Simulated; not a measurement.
# O2NaTl, PBEsol with spin-orbit coupling: a self-consistent calculation at fixed positions

Program: an electronic-structure code (development build), plane waves with its own PAW datasets. The cell is strained, with displaced atoms. It was generated, and needn't be a real material.

## Input

Lengths are in Å, energies in eV and positions fractional. Keys for the starting density, mixing and convergence are left out.

```yaml
crystal:
  lattice:
    - [1.695491, 2.957213, -0.081115]
    - [-1.687218, 2.952436, -0.050676]
    - [-0.052731, -2.094806, 5.590035]
  atoms:
    - { symbol: O, position: [0.243612, 0.267006, 0.762448] }
    - { symbol: O, position: [0.70862, 0.753914, 0.202492] }
    - { symbol: Na, position: [0.481227, 0.471909, 0.49511] }
    - { symbol: Tl, position: [0.938649, 0.045417, 0.013308] }
kpoints:
  mp_grid: { grid: [6, 6, 3], shift: [0.0, 0.5, 0.5] }
magnetization:
  noncollinear: true
  spin_orbit: true
scf:
  occupations: { method: fermi_dirac }
hamiltonian:
  pseudopotentials: { kind: paw_fr }
  xc: pbesol
basis:
  ecutwfc: 420
```

## Result

- Free energy: -13927.2877 eV per cell, -3481.8219 eV per atom (its zero depends on the PAW datasets)
- Energy extrapolated to zero smearing: -13927.2873 eV per cell
- Valence electrons: 34
- k-points at the start of the run: 54
- Spin: spinor wavefunctions, with every site's spin moment under 0.01 μB

Electrons near each atom are the smooth valence density's integral over a sphere (radii in Å: O 0.95, Na 1.40, Tl 1.40). The spheres may overlap, only waves up to 11 Å⁻¹ are summed, and the values aren't ionic charges.

| Atom | Electrons |
|---|---|
| O 1 | 5.52 |
| O 2 | 5.59 |
| Na 3 | 8.36 |
| Tl 4 | 11.37 |

Long-wave Fourier components of the smooth valence density, as the integral over the cell of the density times exp(-iG·r), in electrons:

| h k l | d, Å | Re | Im |
|---|---|---|---|
| 0 0 1 | 5.541 | 4.49 | -0.81 |
| 1 1 -1 | 2.930 | -0.10 | -0.52 |
| 0 1 0 | 2.884 | -0.46 | -2.97 |
| 1 0 0 | 2.874 | -1.33 | 1.54 |
| 1 0 -1 | 2.803 | 3.62 | 3.10 |
| 0 1 -1 | 2.771 | 4.29 | 1.16 |
| 0 0 2 | 2.771 | 4.97 | -2.37 |
| 1 1 0 | 2.744 | 4.06 | 1.79 |
| 1 1 -2 | 2.459 | 18.5 | 1.85 |
| 0 1 1 | 2.388 | 17.9 | -0.35 |
| 1 0 1 | 2.357 | 17.5 | 4.18 |
| 1 0 -2 | 2.244 | -3.51 | 2.28 |
| 0 1 -2 | 2.207 | -3.19 | -0.58 |
| 1 1 1 | 2.160 | -3.00 | -2.14 |

This state isn't known to be the ground state.
